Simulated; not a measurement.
# CaMgCO6, PBE: a self-consistent calculation at fixed positions

Program: an electronic-structure code (development build), plane waves with its own PAW datasets. The cell is a crystal's, with a point defect. It was generated, and needn't be a real material.

## Input

Lengths are in Å, energies in eV and positions fractional. Keys for the starting density, mixing and convergence are left out.

```yaml
crystal:
  lattice:
    - [4.783099, 0.106432, -0.003866]
    - [-2.299377, 4.198652, 0.034115]
    - [-2.365116, 1.405305, 5.501363]
  atoms:
    - { symbol: Ca, position: [0.987797, 0.983296, 0.019101] }
    - { symbol: Mg, position: [0.498963, 0.509678, 0.488246] }
    - { symbol: C, position: [0.777502, 0.216878, 0.257628] }
    - { symbol: O, position: [0.411014, 0.685355, 0.731277] }
    - { symbol: O, position: [0.320061, 0.079888, 0.734188] }
    - { symbol: O, position: [0.962403, 0.491547, 0.719493] }
    - { symbol: O, position: [0.49388, 0.28456, 0.298867] }
    - { symbol: O, position: [0.640748, 0.930874, 0.286098] }
    - { symbol: O, position: [0.053909, 0.512938, 0.281512] }
kpoints:
  mp_grid: { grid: [5, 5, 4], shift: [0.5, 0.5, 0.0] }
magnetization:
  spin_polarized: false
scf:
  occupations: { method: fermi_dirac }
  lower_state_search: "off"
hamiltonian:
  pseudopotentials: { kind: paw }
  xc: pbe
basis:
  ecutwfc: 420
```

## Result

- Free energy: -7389.1454 eV per cell, -821.0162 eV per atom (its zero depends on the PAW datasets)
- Energy extrapolated to zero smearing: -7389.0683 eV per cell
- Valence electrons: 60
- k-points at the start of the run: 51
- Spin: not polarised

Electrons near each atom are the smooth valence density's integral over a sphere (radii in Å: Ca 1.40, Mg 1.40, C 1.06, O 0.95). The spheres may overlap, only waves up to 11 Å⁻¹ are summed, and the values aren't ionic charges.

| Atom | Electrons |
|---|---|
| Ca 1 | 8.38 |
| Mg 2 | 10.11 |
| C 3 | 5.07 |
| O 4 | 5.26 |
| O 5 | 5.34 |
| O 6 | 5.34 |
| O 7 | 5.65 |
| O 8 | 6.11 |
| O 9 | 5.74 |

Long-wave Fourier components of the smooth valence density, as its integral over the cell times exp(-iG·r), in electrons:

| h k l | d, Å | Re | Im |
|---|---|---|---|
| 0 0 1 | 5.488 | -7.17 | -4.45 |
| 1 0 0 | 4.117 | -5.76 | -1.09 |
| 0 1 0 | 4.099 | -4.83 | -2.06 |
| 1 -1 -1 | 3.978 | -2.42 | -0.89 |
| 0 1 1 | 3.799 | 8.88 | -0.48 |
| 1 0 -1 | 3.765 | 5.00 | -0.74 |
| 1 -1 0 | 3.650 | 1.94 | 1.26 |
| 1 0 1 | 2.964 | 22.3 | 1.50 |
| 0 1 -1 | 2.934 | 18.5 | 2.16 |
| 1 -1 -2 | 2.914 | 22.3 | -0.55 |
| 0 0 2 | 2.744 | -12.5 | 2.62 |
| 0 1 2 | 2.622 | 2.69 | 1.16 |
| 1 0 -2 | 2.595 | 2.93 | 6.19 |
| 1 -1 1 | 2.554 | 2.19 | -0.24 |

This state isn't known to be the ground state.
